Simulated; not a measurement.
# RbH2, r2SCAN: a self-consistent calculation at fixed positions

Program: an electronic-structure code (development build), plane waves with its own PAW datasets. The cell is a crystal's, with a point defect. It was generated, and needn't be a real material.

## Input

Lengths are in Å, energies in eV and positions fractional. Keys for the starting density, mixing and convergence are left out.

```yaml
crystal:
  lattice:
    - [-3.003505, 0.007058, 3.10445]
    - [2.982776, -0.053606, 3.083721]
    - [-0.060664, 6.131559, -0.046548]
  atoms:
    - { symbol: Rb, position: [0.967653, 0.985776, 0.999367] }
    - { symbol: H, position: [0.973941, 0.997983, 0.469813] }
    - { symbol: H, position: [0.436167, 0.495008, 0.992433] }
kpoints:
  mp_grid: { grid: [4, 4, 3], shift: [0.5, 0.5, 0.5] }
magnetization:
  spin_polarized: false
scf:
  occupations: { method: fermi_dirac }
  lower_state_search: "off"
hamiltonian:
  pseudopotentials: { kind: paw }
  xc: r2scan
basis:
  ecutwfc: 500
```

## Result

- Free energy: -3307.2863 eV per cell, -1102.4288 eV per atom (its zero depends on the PAW datasets)
- Energy extrapolated to zero smearing: -3307.2052 eV per cell
- Valence electrons: 11
- k-points at the start of the run: 24
- Spin: not polarised

Electrons near each atom are the smooth valence density's integral over a sphere (radii in Å: Rb 1.40, H 0.66). The spheres may overlap, only waves up to 11 Å⁻¹ are summed, and the values aren't ionic charges.

| Atom | Electrons |
|---|---|
| Rb 1 | 7.44 |
| H 2 | 0.49 |
| H 3 | 0.54 |

Long-wave Fourier components of the smooth valence density, as its integral over the cell times exp(-iG·r), in electrons:

| h k l | d, Å | Re | Im |
|---|---|---|---|
| 0 0 1 | 6.130 | 7.10 | -0.12 |
| 1 0 0 | 4.317 | 5.70 | 0.94 |
| 0 1 0 | 4.287 | 5.71 | 0.50 |
| 0 1 -1 | 3.555 | 3.40 | 0.58 |
| 1 0 1 | 3.536 | 3.42 | 0.39 |
| 1 0 -1 | 3.523 | 3.33 | 0.72 |
| 0 1 1 | 3.473 | 3.33 | 0.24 |
| 1 1 0 | 3.094 | 5.56 | 1.71 |
| 0 0 2 | 3.065 | 5.73 | 0.37 |
| 1 -1 0 | 2.993 | 5.52 | 0.85 |
| 1 1 -1 | 2.779 | 3.66 | 1.34 |
| 1 1 1 | 2.745 | 3.60 | 1.19 |
| 1 -1 1 | 2.711 | 3.67 | 0.51 |
| 1 -1 -1 | 2.668 | 3.57 | 0.62 |

This state isn't known to be the ground state.
